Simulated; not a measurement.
# Eu2C4, PBE +U: a self-consistent calculation at fixed positions

Program: an electronic-structure code (development build), plane waves with its own PAW datasets. The cell matches entry 4324731 of the Crystallography Open Database, at 1.008 times its volume per atom.

## Input

Lengths are in Å, energies in eV and positions fractional. Keys for the starting density, mixing and convergence are left out.

```yaml
crystal:
  lattice:
    - [-4.16113147, 4.16113147, 6.64508825]
    - [2.08056573, -2.08056573, 3.32254413]
    - [2.08056573, 2.08056573, -3.32254413]
  atoms:
    - { symbol: Eu, position: [0.0, 0.0, 0.0] }
    - { symbol: Eu, position: [0.5, 0.0, 0.0] }
    - { symbol: C, position: [0.206, 0.412, 0.0] }
    - { symbol: C, position: [0.706, 0.412, 0.0] }
    - { symbol: C, position: [0.294, 0.588, 0.0] }
    - { symbol: C, position: [0.794, 0.588, 0.0] }
kpoints:
  mp_grid: { grid: [3, 5, 6], shift: [0.0, 0.0, 0.5] }
magnetization:
  spin_polarized: true
scf:
  occupations: { method: fermi_dirac }
hamiltonian:
  pseudopotentials: { kind: paw }
  xc: pbe
  hubbard:
    projectors: all-electron-ortho-atomic
    sites: [{ species: Eu, l: f, u_eff: 4.37 }]
basis:
  ecutwfc: 420
```

## Result

- Free energy: -18535.2052 eV per cell, -3089.2009 eV per atom (its zero depends on the PAW datasets)
- Energy extrapolated to zero smearing: -18535.1952 eV per cell
- Valence electrons: 50
- k-points at the start of the run: 45
- Spin: collinear
- Total spin moment of the cell: about 14.0 μB

Electrons near each atom are the smooth valence density's integral over a sphere (radii in Å: Eu 1.40, C 1.06). The spheres may overlap, only waves up to 11 Å⁻¹ are summed, and the values aren't ionic charges. The spin moments are the program's own, from other spheres that don't overlap.

| Atom | Electrons | Spin moment, μB |
|---|---|---|
| Eu 1 | 14.77 | 6.79 |
| Eu 2 | 14.77 | 6.79 |
| C 3 | 4.44 | -0.01 |
| C 4 | 4.44 | -0.01 |
| C 5 | 4.44 | -0.01 |
| C 6 | 4.44 | -0.01 |

Long-wave Fourier components of the smooth valence density, as its integral over the cell times exp(-iG·r), in electrons:

| h k l | d, Å | Re | Im |
|---|---|---|---|
| 0 1 -1 | 3.527 | 12.7 | 0.00 |
| 2 0 0 | 3.527 | 12.7 | 0.00 |
| 0 1 0 | 3.527 | 12.7 | 0.00 |
| 2 0 -1 | 3.527 | 12.7 | 0.00 |
| 2 1 -1 | 3.322 | 25.6 | 0.00 |
| 0 0 1 | 2.942 | 29.0 | 0.00 |
| 2 -1 0 | 2.942 | 29.0 | 0.00 |
| 0 2 -1 | 2.203 | 16.7 | 0.00 |
| 2 1 -2 | 2.203 | 16.7 | 0.00 |
| 2 1 0 | 2.203 | 16.7 | 0.00 |
| 4 0 -1 | 2.203 | 16.7 | 0.00 |
| 2 -1 1 | 2.081 | 18.5 | 0.00 |
| 2 -1 -1 | 2.081 | 18.5 | 0.00 |
| 2 2 -2 | 1.955 | 11.9 | 0.00 |

This state isn't known to be the ground state.
